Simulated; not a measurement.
# Cs2PdC2, PBE: a self-consistent calculation at fixed positions

Program: an electronic-structure code (development build), plane waves with its own PAW datasets. The cell matches entry 1526416 of the Crystallography Open Database, at 0.987 times its volume per atom.

## Input

Lengths are in Å, energies in eV and positions fractional. Keys for the starting density, mixing and convergence are left out.

```yaml
crystal:
  lattice:
    - [2.799165, 4.848296, 0.0]
    - [-2.799165, 4.848296, 0.0]
    - [0.0, 0.0, 5.273796]
  atoms:
    - { symbol: Cs, position: [0.3333, 0.3334, 0.2736] }
    - { symbol: Cs, position: [0.6667, 0.6666, 0.7264] }
    - { symbol: Pd, position: [0.0, 0.0, 0.0] }
    - { symbol: C, position: [0.0, 0.0, 0.3811] }
    - { symbol: C, position: [0.0, 0.0, 0.6189] }
kpoints:
  mp_grid: { grid: [4, 4, 4], shift: [0.0, 0.0, 0.0] }
magnetization:
  spin_polarized: false
scf:
  occupations: { method: fermi_dirac }
  lower_state_search: "off"
hamiltonian:
  pseudopotentials: { kind: paw }
  xc: pbe
basis:
  ecutwfc: 420
```

## Result

- Free energy: -18816.1086 eV per cell, -3763.2217 eV per atom (its zero depends on the PAW datasets)
- Energy extrapolated to zero smearing: -18816.1086 eV per cell
- Valence electrons: 44
- k-points at the start of the run: 24
- Spin: not polarised

Electrons near each atom are the smooth valence density's integral over a sphere (radii in Å: Cs 1.40, Pd 1.40, C 1.06). The spheres may overlap, only waves up to 11 Å⁻¹ are summed, and the values aren't ionic charges.

| Atom | Electrons |
|---|---|
| Cs 1 | 6.70 |
| Cs 2 | 6.70 |
| Pd 3 | 17.55 |
| C 4 | 4.29 |
| C 5 | 4.29 |

Long-wave Fourier components of the smooth valence density, as its integral over the cell times exp(-iG·r), in electrons:

| h k l | d, Å | Re | Im |
|---|---|---|---|
| 0 0 1 | 5.274 | 8.76 | 0.00 |
| 1 0 0 | 4.848 | 16.3 | 0.00 |
| 1 1 0 | 4.848 | 16.3 | 0.00 |
| 0 1 0 | 4.848 | 16.3 | 0.00 |
| 1 0 1 | 3.569 | 2.71 | 0.00 |
| 1 0 -1 | 3.569 | 16.7 | 0.00 |
| 1 1 1 | 3.569 | 16.7 | 0.00 |
| 1 1 -1 | 3.569 | 2.71 | 0.00 |
| 0 1 1 | 3.569 | 2.72 | 0.00 |
| 0 1 -1 | 3.569 | 16.7 | 0.00 |
| 2 1 0 | 2.799 | 20.3 | 0.00 |
| 1 -1 0 | 2.799 | 20.3 | 0.00 |
| 1 2 0 | 2.799 | 20.3 | 0.00 |
| 0 0 2 | 2.637 | 6.63 | 0.00 |

This state isn't known to be the ground state.
